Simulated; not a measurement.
# Se8C2Sc3Na, PBE: a self-consistent calculation at fixed positions

Program: an electronic-structure code (development build), plane waves with its own PAW datasets. The cell is a crystal's, with a point defect. It was generated, and needn't be a real material.

## Input

Lengths are in Å, energies in eV and positions fractional. Keys for the starting density, mixing and convergence are left out.

```yaml
crystal:
  lattice:
    - [7.805871, 0.059373, -0.073264]
    - [-3.851517, 6.66723, -0.113762]
    - [-0.059048, -0.139963, 6.191425]
  atoms:
    - { symbol: Se, position: [0.328179, 0.680722, 0.744245] }
    - { symbol: Se, position: [0.676001, 0.351731, 0.227444] }
    - { symbol: Se, position: [0.629207, 0.810014, 0.255048] }
    - { symbol: Se, position: [0.204154, 0.823404, 0.233217] }
    - { symbol: Se, position: [0.189063, 0.364652, 0.241742] }
    - { symbol: Se, position: [0.843726, 0.679958, 0.768919] }
    - { symbol: C, position: [0.810808, 0.164217, 0.77637] }
    - { symbol: Se, position: [0.356673, 0.168206, 0.826188] }
    - { symbol: Se, position: [0.337007, 0.701414, 0.41046] }
    - { symbol: C, position: [0.645924, 0.29024, 0.566649] }
    - { symbol: Sc, position: [0.502416, 0.010119, 0.015695] }
    - { symbol: Sc, position: [0.002842, 0.460037, 0.025849] }
    - { symbol: Sc, position: [0.485589, 0.487608, 0.028197] }
    - { symbol: Na, position: [0.010737, 0.046154, 0.495844] }
kpoints:
  mp_grid: { grid: [3, 3, 3], shift: [0.0, 0.0, 0.0] }
magnetization:
  spin_polarized: false
scf:
  occupations: { method: fermi_dirac }
  lower_state_search: "off"
hamiltonian:
  pseudopotentials: { kind: paw }
  xc: pbe
basis:
  ecutwfc: 420
```

## Result

- Free energy: -52144.2940 eV per cell, -3724.5924 eV per atom (its zero depends on the PAW datasets)
- Energy extrapolated to zero smearing: -52144.1686 eV per cell
- Valence electrons: 178
- k-points at the start of the run: 14
- Spin: not polarised

Electrons near each atom are the smooth valence density's integral over a sphere (radii in Å: Se 1.40, C 1.06, Sc 1.40, Na 1.40). The spheres may overlap, only waves up to 11 Å⁻¹ are summed, and the values aren't ionic charges.

| Atom | Electrons |
|---|---|
| Se 1 | 15.42 |
| Se 2 | 15.21 |
| Se 3 | 15.26 |
| Se 4 | 15.53 |
| Se 5 | 15.35 |
| Se 6 | 14.81 |
| C 7 | 3.16 |
| Se 8 | 15.16 |
| Se 9 | 15.97 |
| C 10 | 3.09 |
| Sc 11 | 9.88 |
| Sc 12 | 9.69 |
| Sc 13 | 9.83 |
| Na 14 | 8.26 |

Long-wave Fourier components of the smooth valence density, as its integral over the cell times exp(-iG·r), in electrons:

| h k l | d, Å | Re | Im |
|---|---|---|---|
| 1 0 0 | 6.785 | -24.5 | -23.6 |
| 1 -1 0 | 6.699 | -15.2 | 3.80 |
| 0 1 0 | 6.691 | -16.4 | 18.8 |
| 0 0 1 | 6.186 | 16.6 | -22.5 |
| 1 0 -1 | 4.662 | -7.09 | -1.22 |
| 0 1 -1 | 4.647 | -9.28 | -20.7 |
| 1 -1 1 | 4.560 | 14.0 | -5.66 |
| 1 -1 -1 | 4.530 | -24.0 | -25.1 |
| 1 0 1 | 4.486 | -14.4 | 8.65 |
| 0 1 1 | 4.444 | -9.30 | -9.10 |
| 2 -1 0 | 3.902 | 27.2 | 10.2 |
| 1 1 0 | 3.897 | 5.44 | -5.54 |
| 1 -2 0 | 3.849 | 21.7 | 5.39 |
| 2 0 0 | 3.393 | -19.8 | 5.94 |

This state isn't known to be the ground state.
